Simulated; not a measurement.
# SrCd2Sb2, PBE: a self-consistent calculation at fixed positions

Program: an electronic-structure code (development build), plane waves with its own PAW datasets. The cell matches entry 7221362 of the Crystallography Open Database, at 0.972 times its volume per atom.

## Input

Lengths are in Å, energies in eV and positions fractional. Keys for the starting density, mixing and convergence are left out.

```yaml
crystal:
  lattice:
    - [2.331934, 4.039025, 0.0]
    - [-2.331934, 4.039025, 0.0]
    - [0.0, 0.0, 7.747033]
  atoms:
    - { symbol: Sr, position: [0.0, 0.0, 0.0] }
    - { symbol: Cd, position: [0.3333, 0.3334, 0.6308] }
    - { symbol: Cd, position: [0.6667, 0.6666, 0.3692] }
    - { symbol: Sb, position: [0.3333, 0.3334, 0.2508] }
    - { symbol: Sb, position: [0.6667, 0.6666, 0.7492] }
kpoints:
  mp_grid: { grid: [5, 5, 3], shift: [0.0, 0.0, 0.0] }
magnetization:
  spin_polarized: false
scf:
  occupations: { method: gaussian, width: 0.0967 }
  lower_state_search: "off"
hamiltonian:
  pseudopotentials: { kind: paw }
  xc: pbe
basis:
  ecutwfc: 420
```

## Result

- Free energy: -33024.5462 eV per cell, -6604.9092 eV per atom (its zero depends on the PAW datasets)
- Energy extrapolated to zero smearing: -33024.5452 eV per cell
- Valence electrons: 80
- k-points at the start of the run: 24
- Spin: not polarised

Electrons near each atom are the smooth valence density's integral over a sphere (radii in Å: Sr 1.40, Cd 1.40, Sb 1.40). The spheres may overlap, only waves up to 11 Å⁻¹ are summed, and the values aren't ionic charges.

| Atom | Electrons |
|---|---|
| Sr 1 | 8.03 |
| Cd 2 | 18.75 |
| Cd 3 | 18.75 |
| Sb 4 | 13.25 |
| Sb 5 | 13.25 |

Long-wave Fourier components of the smooth valence density, as its integral over the cell times exp(-iG·r), in electrons:

| h k l | d, Å | Re | Im |
|---|---|---|---|
| 0 0 1 | 7.747 | -16.9 | 0.00 |
| 0 1 0 | 4.039 | -20.7 | 0.00 |
| 1 1 0 | 4.039 | -20.6 | 0.00 |
| 1 0 0 | 4.039 | -20.6 | 0.00 |
| 0 0 2 | 3.873 | -17.8 | 0.00 |
| 0 1 1 | 3.582 | 17.0 | 0.00 |
| 0 1 -1 | 3.582 | 14.4 | 0.00 |
| 1 1 1 | 3.582 | 14.4 | 0.00 |
| 1 1 -1 | 3.582 | 17.0 | 0.00 |
| 1 0 1 | 3.582 | 17.0 | 0.00 |
| 1 0 -1 | 3.582 | 14.4 | 0.00 |
| 0 1 2 | 2.796 | -8.43 | 0.00 |
| 0 1 -2 | 2.796 | 35.5 | 0.00 |
| 1 1 2 | 2.796 | 35.5 | 0.00 |

This state isn't known to be the ground state.
